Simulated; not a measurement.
# Mn2N2, a composed functional: a self-consistent calculation at fixed positions

Program: an electronic-structure code (development build), plane waves with its own PAW datasets. The cell is a known structure type with other elements put in, at an estimated volume. It was generated, and needn't be a real material.

## Input

Lengths are in Å, energies in eV and positions fractional. Keys for the starting density, mixing and convergence are left out.

```yaml
crystal:
  lattice:
    - [2.905907, 0.0, 0.0]
    - [-1.452953, 2.51659, 0.0]
    - [0.0, 0.0, 5.374531]
  atoms:
    - { symbol: Mn, position: [0.33333, 0.66667, 0.0], spin: 4.5 }
    - { symbol: Mn, position: [0.66666, 0.33333, 0.5], spin: 4.5 }
    - { symbol: "N", position: [0.33333, 0.66667, 0.385], spin: 0.0 }
    - { symbol: "N", position: [0.66666, 0.33333, 0.885], spin: 0.0 }
kpoints:
  mp_grid: { grid: [7, 7, 4], shift: [0, 0, 0] }
magnetization:
  spin_polarized: true
scf:
  occupations: { method: fermi_dirac }
hamiltonian:
  pseudopotentials: { kind: paw }
  xc:
    exchange: pbe
    correlation: pbe
    exx: { coeff: 0.488, omega: 0.114 }
basis:
  ecutwfc: 420
```

## Result

- Free energy: -8561.8446 eV per cell, -2140.4612 eV per atom (its zero depends on the PAW datasets)
- Energy extrapolated to zero smearing: -8561.8372 eV per cell
- Valence electrons: 40
- k-points at the start of the run: 24
- Spin: collinear
- Total spin moment of the cell: about 0.0 μB

Electrons near each atom are the smooth valence density's integral over a sphere (radii in Å: Mn 1.40, N 1.02). The spheres may overlap, only waves up to 11 Å⁻¹ are summed, and the values aren't ionic charges. The spin moments are the program's own, from other spheres that don't overlap.

| Atom | Electrons | Spin moment, μB |
|---|---|---|
| Mn 1 | 15.89 | 3.23 |
| Mn 2 | 15.89 | -3.23 |
| N 3 | 5.34 | 0.27 |
| N 4 | 5.34 | -0.27 |

Long-wave Fourier components of the smooth valence density, as its integral over the cell times exp(-iG·r), in electrons:

| h k l | d, Å | Re | Im |
|---|---|---|---|
| 0 0 2 | 2.687 | 20.0 | 6.36 |
| 1 0 0 | 2.517 | -12.2 | 0.00 |
| 0 1 0 | 2.517 | -12.2 | 0.00 |
| 1 -1 0 | 2.517 | -12.2 | 0.00 |
| 0 1 1 | 2.279 | 3.00 | 11.3 |
| 0 1 -1 | 2.279 | -3.00 | 11.3 |
| 1 0 1 | 2.279 | -3.00 | -11.3 |
| 1 0 -1 | 2.279 | 3.00 | -11.3 |
| 1 -1 1 | 2.279 | 3.00 | 11.3 |
| 1 -1 -1 | 2.279 | -3.00 | 11.3 |
| 0 1 2 | 1.837 | -7.13 | -1.72 |
| 0 1 -2 | 1.837 | -7.13 | 1.72 |
| 1 0 2 | 1.837 | -7.13 | -1.72 |
| 1 0 -2 | 1.837 | -7.13 | 1.72 |

This state isn't known to be the ground state.
